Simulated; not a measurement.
# O2Na5SNi, BLYP: a self-consistent calculation at fixed positions

Program: an electronic-structure code (development build), plane waves with its own PAW datasets. The cell is a slab in vacuum. It was generated, and needn't be a real material.

## Input

Lengths are in Å, energies in eV and positions fractional. Keys for the starting density, mixing and convergence are left out.

```yaml
crystal:
  lattice:
    - [8.023035, 0.0, 0.0]
    - [0.009632, 6.374349, 0.0]
    - [0.0, 0.0, 18.61948417]
  atoms:
    - { symbol: O, position: [0.22385, 0.119782, 0.45651104] }
    - { symbol: O, position: [0.782423, 0.122746, 0.46064263] }
    - { symbol: Na, position: [0.254659, 0.37699, 0.54269394] }
    - { symbol: Na, position: [0.261232, 0.870336, 0.54192674] }
    - { symbol: Na, position: [0.74431, 0.364483, 0.54348897] }
    - { symbol: Na, position: [0.745778, 0.871741, 0.54330017] }
    - { symbol: S, position: [0.494412, 0.631849, 0.45791155] }
    - { symbol: Na, position: [0.501133, 0.126515, 0.45808079] }
    - { symbol: Ni, position: [0.99934, 0.123343, 0.45889161] }
kpoints:
  mp_grid: { grid: [3, 3, 1], shift: [0.5, 0.0, 0.0] }
magnetization:
  spin_polarized: false
scf:
  occupations: { method: fermi_dirac }
  lower_state_search: "off"
hamiltonian:
  pseudopotentials: { kind: paw }
  xc: blyp
efield:
  axis: 3
  dipole_correction: true
basis:
  ecutwfc: 420
```

## Result

- Free energy: -15341.5813 eV per cell, -1704.6201 eV per atom (its zero depends on the PAW datasets)
- Energy extrapolated to zero smearing: -15341.4182 eV per cell
- Valence electrons: 81
- k-points at the start of the run: 5
- Spin: not polarised

Electrons near each atom are the smooth valence density's integral over a sphere (radii in Å: O 0.95, Na 1.40, S 1.32, Ni 1.38). The spheres may overlap, only waves up to 11 Å⁻¹ are summed, and the values aren't ionic charges.

| Atom | Electrons |
|---|---|
| O 1 | 5.57 |
| O 2 | 5.62 |
| Na 3 | 8.29 |
| Na 4 | 8.32 |
| Na 5 | 8.33 |
| Na 6 | 8.31 |
| S 7 | 5.07 |
| Na 8 | 8.35 |
| Ni 9 | 18.13 |

Long-wave Fourier components of the smooth valence density, as its integral over the cell times exp(-iG·r), in electrons:

| h k l | d, Å | Re | Im |
|---|---|---|---|
| 0 0 1 | 18.619 | -77.3 | -2.32 |
| 0 0 2 | 9.310 | 67.0 | 4.43 |
| 1 0 0 | 8.023 | 3.96 | -0.10 |
| 1 0 1 | 7.368 | -4.19 | -1.62 |
| 1 0 -1 | 7.368 | -3.58 | 1.79 |
| 0 1 0 | 6.374 | 22.5 | -21.6 |
| 0 0 3 | 6.207 | -52.0 | -5.93 |
| 1 0 2 | 6.078 | 4.17 | 3.28 |
| 1 0 -2 | 6.078 | 3.13 | -3.37 |
| 0 1 1 | 6.031 | -27.1 | 15.1 |
| 0 1 -1 | 6.031 | -16.2 | 26.5 |
| 0 1 2 | 5.260 | 29.6 | -7.50 |
| 0 1 -2 | 5.260 | 8.79 | -29.3 |
| 1 1 0 | 4.995 | 11.3 | -10.3 |

This state isn't known to be the ground state.
